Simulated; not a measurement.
# Cu6P2Se8, PBE: a self-consistent calculation at fixed positions

Program: an electronic-structure code (development build), plane waves with its own PAW datasets. The cell is disordered. It was generated, and needn't be a real material.

## Input

Lengths are in Å, energies in eV and positions fractional. Keys for the starting density, mixing and convergence are left out.

```yaml
crystal:
  lattice:
    - [8.084347, -0.258099, 0.443895]
    - [-0.899026, 6.197753, -0.930715]
    - [-0.858794, -1.427085, 7.537525]
  atoms:
    - { symbol: Cu, position: [0.233531, 0.936399, 0.08449] }
    - { symbol: Cu, position: [0.745177, 0.075693, 0.540114] }
    - { symbol: Cu, position: [0.832555, 0.684282, 0.993661] }
    - { symbol: Cu, position: [0.239444, 0.570051, 0.729159] }
    - { symbol: Cu, position: [0.015265, 0.215123, 0.320847] }
    - { symbol: Cu, position: [0.673693, 0.500593, 0.276131] }
    - { symbol: P, position: [0.066308, 0.640666, 0.260763] }
    - { symbol: P, position: [0.366329, 0.28405, 0.428582] }
    - { symbol: Se, position: [0.431593, 0.151876, 0.73232] }
    - { symbol: Se, position: [0.085138, 0.97025, 0.595655] }
    - { symbol: Se, position: [0.875126, 0.213725, 0.962936] }
    - { symbol: Se, position: [0.581011, 0.693533, 0.646553] }
    - { symbol: Se, position: [0.403691, 0.824484, 0.377957] }
    - { symbol: Se, position: [0.891765, 0.553878, 0.607165] }
    - { symbol: Se, position: [0.618848, 0.00439, 0.154139] }
    - { symbol: Se, position: [0.24306, 0.370631, 0.022669] }
kpoints:
  mp_grid: { grid: [3, 3, 3], shift: [0.0, 0.5, 0.5] }
magnetization:
  spin_polarized: false
scf:
  occupations: { method: fermi_dirac }
  lower_state_search: "off"
hamiltonian:
  pseudopotentials: { kind: paw }
  xc: pbe
basis:
  ecutwfc: 420
```

## Result

- Free energy: -85004.8775 eV per cell, -5312.8048 eV per atom (its zero depends on the PAW datasets)
- Energy extrapolated to zero smearing: -85004.7249 eV per cell
- Valence electrons: 252
- k-points at the start of the run: 14
- Spin: not polarised

Electrons near each atom are the smooth valence density's integral over a sphere (radii in Å: Cu 1.40, P 1.39, Se 1.40). The spheres may overlap, only waves up to 11 Å⁻¹ are summed, and the values aren't ionic charges.

| Atom | Electrons |
|---|---|
| Cu 1 | 18.01 |
| Cu 2 | 17.96 |
| Cu 3 | 17.94 |
| Cu 4 | 17.97 |
| Cu 5 | 17.99 |
| Cu 6 | 17.92 |
| P 7 | 3.99 |
| P 8 | 3.91 |
| Se 9 | 14.67 |
| Se 10 | 14.67 |
| Se 11 | 14.64 |
| Se 12 | 14.69 |
| Se 13 | 14.72 |
| Se 14 | 14.70 |
| Se 15 | 14.68 |
| Se 16 | 14.68 |

Long-wave Fourier components of the smooth valence density, as the integral over the cell of the density times exp(-iG·r), in electrons:

| h k l | d, Å | Re | Im |
|---|---|---|---|
| 1 0 0 | 7.914 | 8.10 | 7.34 |
| 0 0 1 | 7.294 | -8.51 | -3.07 |
| 0 1 0 | 5.891 | 9.82 | 1.68 |
| 1 0 -1 | 5.700 | -2.05 | -11.6 |
| 0 1 -1 | 5.544 | 3.92 | 7.54 |
| 1 -1 0 | 5.279 | -7.39 | 9.58 |
| 1 0 1 | 5.080 | 20.6 | -10.7 |
| 1 -1 1 | 4.790 | 5.75 | -10.5 |
| 1 1 -1 | 4.327 | 20.0 | 17.9 |
| 1 1 0 | 4.317 | -7.80 | -25.4 |
| 0 1 1 | 3.994 | -15.3 | -18.1 |
| 2 0 0 | 3.957 | -31.5 | 2.57 |
| 1 -1 -1 | 3.899 | 5.43 | -15.0 |
| 0 1 -2 | 3.680 | 4.44 | 19.6 |

This state isn't known to be the ground state.
